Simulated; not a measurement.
# Na2Sn4As4, a composed functional: a self-consistent calculation at fixed positions

Program: an electronic-structure code (development build), plane waves with its own PAW datasets. The cell is strained, with displaced atoms. It was generated, and needn't be a real material.

## Input

Lengths are in Å, energies in eV and positions fractional. Keys for the starting density, mixing and convergence are left out.

```yaml
crystal:
  lattice:
    - [6.072673, 3.505698, -0.125362]
    - [-2.040227, 3.533415, -0.019923]
    - [-2.153215, 1.059771, 9.190692]
  atoms:
    - { symbol: Na, position: [0.015163, 0.976164, 0.004722] }
    - { symbol: Na, position: [0.49073, 0.51525, 0.998634] }
    - { symbol: Sn, position: [0.094974, 0.663399, 0.627605] }
    - { symbol: Sn, position: [0.593113, 0.186412, 0.626422] }
    - { symbol: Sn, position: [0.387453, 0.815751, 0.364373] }
    - { symbol: Sn, position: [0.90312, 0.39946, 0.355242] }
    - { symbol: As, position: [0.182084, 0.344144, 0.196315] }
    - { symbol: As, position: [0.72185, 0.874084, 0.243168] }
    - { symbol: As, position: [0.312887, 0.055095, 0.790698] }
    - { symbol: As, position: [0.740671, 0.621839, 0.771037] }
kpoints:
  mp_grid: { grid: [3, 5, 2], shift: [0.0, 0.0, 0.5] }
magnetization:
  spin_polarized: false
scf:
  occupations: { method: fermi_dirac }
  lower_state_search: "off"
hamiltonian:
  pseudopotentials: { kind: paw }
  xc: { exchange: b88, correlation: vwn5 }
basis:
  ecutwfc: 420
```

## Result

- Free energy: -47024.8176 eV per cell, -4702.4818 eV per atom (its zero depends on the PAW datasets)
- Energy extrapolated to zero smearing: -47024.7534 eV per cell
- Valence electrons: 134
- k-points at the start of the run: 15
- Spin: not polarised

Electrons near each atom are the smooth valence density's integral over a sphere (radii in Å: Na 1.40, Sn 1.40, As 1.40). The spheres may overlap, only waves up to 11 Å⁻¹ are summed, and the values aren't ionic charges.

| Atom | Electrons |
|---|---|
| Na 1 | 8.26 |
| Na 2 | 8.26 |
| Sn 3 | 12.14 |
| Sn 4 | 12.35 |
| Sn 5 | 12.19 |
| Sn 6 | 12.43 |
| As 7 | 14.12 |
| As 8 | 14.31 |
| As 9 | 14.08 |
| As 10 | 14.14 |

Long-wave Fourier components of the smooth valence density, as the integral over the cell of the density times exp(-iG·r), in electrons:

| h k l | d, Å | Re | Im |
|---|---|---|---|
| 0 0 1 | 9.175 | -6.80 | -1.36 |
| 1 0 0 | 6.921 | -2.20 | -0.34 |
| 1 0 -1 | 6.011 | 0.35 | 4.74 |
| 1 0 1 | 5.141 | 0.40 | -14.5 |
| 0 0 2 | 4.588 | -34.4 | -0.25 |
| 1 0 -2 | 4.144 | 4.46 | -1.25 |
| 0 1 0 | 3.991 | -1.09 | 7.15 |
| 0 1 1 | 3.974 | 0.56 | -0.54 |
| 1 0 2 | 3.568 | -0.94 | -11.4 |
| 1 1 0 | 3.509 | -19.0 | -7.72 |
| 1 -1 -1 | 3.502 | -6.67 | 5.06 |
| 2 0 0 | 3.461 | -11.0 | -5.44 |
| 2 0 -1 | 3.425 | -7.62 | -1.13 |
| 0 1 -1 | 3.410 | 5.00 | -4.62 |

This state isn't known to be the ground state.
